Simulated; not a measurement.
# S4Bi4Cl4, r2SCAN: a self-consistent calculation at fixed positions

Program: an electronic-structure code (development build), plane waves with its own PAW datasets. The cell matches entry 8103601 of the Crystallography Open Database, at 1.046 times its volume per atom.

## Input

Lengths are in Å, energies in eV and positions fractional. Keys for the starting density, mixing and convergence are left out.

```yaml
crystal:
  lattice:
    - [7.86758276, 0.0, 0.0]
    - [0.0, 4.05570095, 0.0]
    - [0.0, 0.0, 10.14255134]
  atoms:
    - { symbol: S, position: [0.8214, 0.25, 0.9514] }
    - { symbol: S, position: [0.6786, 0.75, 0.4514] }
    - { symbol: S, position: [0.3214, 0.25, 0.5486] }
    - { symbol: S, position: [0.1786, 0.75, 0.0486] }
    - { symbol: Bi, position: [0.13966, 0.25, 0.8677] }
    - { symbol: Bi, position: [0.36034, 0.75, 0.3677] }
    - { symbol: Bi, position: [0.63966, 0.25, 0.6323] }
    - { symbol: Bi, position: [0.86034, 0.75, 0.1323] }
    - { symbol: Cl, position: [0.5194, 0.25, 0.1927] }
    - { symbol: Cl, position: [0.9806, 0.75, 0.6927] }
    - { symbol: Cl, position: [0.0194, 0.25, 0.3073] }
    - { symbol: Cl, position: [0.4806, 0.75, 0.8073] }
kpoints:
  mp_grid: { grid: [3, 5, 2], shift: [0.0, 0.0, 0.0] }
magnetization:
  spin_polarized: false
scf:
  occupations: { method: fermi_dirac }
  lower_state_search: "off"
hamiltonian:
  pseudopotentials: { kind: paw }
  xc: r2scan
basis:
  ecutwfc: 500
```

## Result

- Free energy: -57610.8605 eV per cell, -4800.9050 eV per atom (its zero depends on the PAW datasets)
- Energy extrapolated to zero smearing: -57610.8605 eV per cell
- Valence electrons: 112
- k-points at the start of the run: 12
- Spin: not polarised

Electrons near each atom are the smooth valence density's integral over a sphere (radii in Å: S 1.32, Bi 1.40, Cl 1.28). The spheres may overlap, only waves up to 11 Å⁻¹ are summed, and the values aren't ionic charges.

| Atom | Electrons |
|---|---|
| S 1 | 5.26 |
| S 2 | 5.26 |
| S 3 | 5.26 |
| S 4 | 5.26 |
| Bi 5 | 12.56 |
| Bi 6 | 12.56 |
| Bi 7 | 12.56 |
| Bi 8 | 12.56 |
| Cl 9 | 6.17 |
| Cl 10 | 6.17 |
| Cl 11 | 6.17 |
| Cl 12 | 6.17 |

Long-wave Fourier components of the smooth valence density, as its integral over the cell times exp(-iG·r), in electrons:

| h k l | d, Å | Re | Im |
|---|---|---|---|
| 1 0 1 | 6.216 | 21.2 | 0.00 |
| 1 0 -1 | 6.216 | 21.2 | 0.00 |
| 0 0 2 | 5.071 | -6.00 | 0.00 |
| 1 0 2 | 4.263 | 24.9 | 0.00 |
| 1 0 -2 | 4.263 | -24.9 | 0.00 |
| 2 0 0 | 3.934 | 1.97 | 0.00 |
| 0 1 1 | 3.766 | 15.3 | 0.00 |
| 0 1 -1 | 3.766 | -15.3 | 0.00 |
| 2 0 1 | 3.668 | 19.9 | 0.00 |
| 2 0 -1 | 3.668 | -19.9 | 0.00 |
| 1 1 1 | 3.397 | -6.62 | 0.00 |
| 1 1 -1 | 3.397 | -6.62 | 0.00 |
| 1 -1 1 | 3.397 | 6.62 | 0.00 |
| 1 -1 -1 | 3.397 | 6.62 | 0.00 |

This state isn't known to be the ground state.
